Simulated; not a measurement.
# Au3In3La3, PBE: a self-consistent calculation at fixed positions

Program: an electronic-structure code (development build), plane waves with its own PAW datasets. The cell matches entry 1510189 of the Crystallography Open Database, at 1.018 times its volume per atom.

## Input

Lengths are in Å, energies in eV and positions fractional. Keys for the starting density, mixing and convergence are left out.

```yaml
crystal:
  lattice:
    - [7.774125, 0.0, 0.0]
    - [-3.887062, 6.732591, 0.0]
    - [0.0, 0.0, 4.341316]
  atoms:
    - { symbol: Au, position: [0.0, 0.0, 0.5] }
    - { symbol: In, position: [0.245, 0.0, 0.0] }
    - { symbol: In, position: [0.755, 0.755, 0.0] }
    - { symbol: In, position: [0.0, 0.245, 0.0] }
    - { symbol: Au, position: [0.3333, 0.6667, 0.0] }
    - { symbol: Au, position: [0.6667, 0.3333, 0.0] }
    - { symbol: La, position: [0.585, 0.0, 0.5] }
    - { symbol: La, position: [0.415, 0.415, 0.5] }
    - { symbol: La, position: [0.0, 0.585, 0.5] }
kpoints:
  mp_grid: { grid: [3, 3, 4], shift: [0.0, 0.0, 0.0] }
magnetization:
  spin_polarized: false
scf:
  occupations: { method: fermi_dirac }
  lower_state_search: "off"
hamiltonian:
  pseudopotentials: { kind: paw }
  xc: pbe
basis:
  ecutwfc: 420
```

## Result

- Free energy: -74998.6828 eV per cell, -8333.1870 eV per atom (its zero depends on the PAW datasets)
- Energy extrapolated to zero smearing: -74998.5851 eV per cell
- Valence electrons: 129
- k-points at the start of the run: 12
- Spin: not polarised

Electrons near each atom are the smooth valence density's integral over a sphere (radii in Å: Au 1.40, In 1.40, La 1.40). The spheres may overlap, only waves up to 11 Å⁻¹ are summed, and the values aren't ionic charges.

| Atom | Electrons |
|---|---|
| Au 1 | 17.91 |
| In 2 | 11.51 |
| In 3 | 11.51 |
| In 4 | 11.51 |
| Au 5 | 17.90 |
| Au 6 | 17.90 |
| La 7 | 8.20 |
| La 8 | 8.20 |
| La 9 | 8.20 |

Long-wave Fourier components of the smooth valence density, as its integral over the cell times exp(-iG·r), in electrons:

| h k l | d, Å | Re | Im |
|---|---|---|---|
| 0 1 0 | 6.733 | 5.90 | 0.00 |
| 1 0 0 | 6.733 | 5.90 | 0.00 |
| 1 -1 0 | 6.733 | 5.88 | 0.00 |
| 0 0 1 | 4.341 | 24.9 | 0.00 |
| 1 1 0 | 3.887 | 26.6 | -6.90 |
| 1 -2 0 | 3.887 | 26.6 | -6.90 |
| 2 -1 0 | 3.887 | 26.6 | 6.90 |
| 0 1 1 | 3.649 | -14.0 | 0.00 |
| 0 1 -1 | 3.649 | -14.0 | 0.00 |
| 1 0 1 | 3.649 | -14.0 | 0.00 |
| 1 0 -1 | 3.649 | -14.0 | 0.00 |
| 1 -1 1 | 3.649 | -14.1 | 0.00 |
| 1 -1 -1 | 3.649 | -14.1 | 0.00 |
| 0 2 0 | 3.366 | 0.99 | 0.00 |

This state isn't known to be the ground state.
